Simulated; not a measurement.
# ClIF, PBEsol: a self-consistent calculation at fixed positions

Program: an electronic-structure code (development build), plane waves with its own PAW datasets. The system is an isolated atom, molecule or cluster in a periodic box.

## Input

Lengths are in Å, energies in eV and positions fractional. Keys for the starting density, mixing and convergence are left out.

```yaml
crystal:
  lattice:
    - [13.241839, 0.0, 0.0]
    - [0.0, 11.398307, 0.0]
    - [0.0, 0.0, 10.562941]
  atoms:
    - { symbol: Cl, position: [0.469173308, 0.550548227, 0.501866114] }
    - { symbol: I, position: [0.613121022, 0.449451773, 0.515003494] }
    - { symbol: F, position: [0.386878978, 0.490334332, 0.484996506] }
kpoints:
  mp_grid: { grid: [1, 1, 1], shift: [0.0, 0.0, 0.0] }
magnetization:
  spin_polarized: true
scf:
  occupations: { method: fermi_dirac, width: 0.0395 }
hamiltonian:
  pseudopotentials: { kind: paw }
  xc: pbesol
basis:
  ecutwfc: 420
```

## Result

- Free energy: -9285.6152 eV per cell, -3095.2051 eV per atom (its zero depends on the PAW datasets)
- Energy extrapolated to zero smearing: -9285.6152 eV per cell
- Valence electrons: 31
- k-points at the start of the run: 1
- Spin: collinear
- Total spin moment of the cell: about 1.0 μB

Electrons near each atom are the smooth valence density's integral over a sphere (radii in Å: Cl 1.28, I 1.40, F 0.96). The spheres may overlap, only waves up to 11 Å⁻¹ are summed, and the values aren't ionic charges. The spin moments are the program's own, from other spheres that don't overlap.

| Atom | Electrons | Spin moment, μB |
|---|---|---|
| Cl 1 | 8.60 | 0.08 |
| I 2 | 15.22 | 0.19 |
| F 3 | 7.21 | 0.04 |

Long-wave Fourier components of the smooth valence density, as its integral over the cell times exp(-iG·r), in electrons:

| h k l | d, Å | Re | Im |
|---|---|---|---|
| 1 0 0 | 13.242 | -24.3 | 5.15 |
| 0 1 0 | 11.398 | -28.6 | -3.49 |
| 0 0 1 | 10.563 | -29.4 | 0.98 |
| 1 1 0 | 8.639 | 25.7 | -2.27 |
| 1 -1 0 | 8.639 | 19.0 | -6.52 |
| 1 0 1 | 8.258 | 21.7 | -5.47 |
| 1 0 -1 | 8.258 | 24.4 | -4.01 |
| 0 1 1 | 7.748 | 27.6 | 2.48 |
| 0 1 -1 | 7.748 | 26.8 | 4.16 |
| 1 1 1 | 6.687 | -23.5 | 2.96 |
| 1 1 -1 | 6.687 | -25.4 | 1.05 |
| 1 -1 1 | 6.687 | -16.6 | 6.38 |
| 1 -1 -1 | 6.687 | -19.7 | 5.76 |
| 2 0 0 | 6.621 | 8.72 | -6.29 |

This state isn't known to be the ground state.
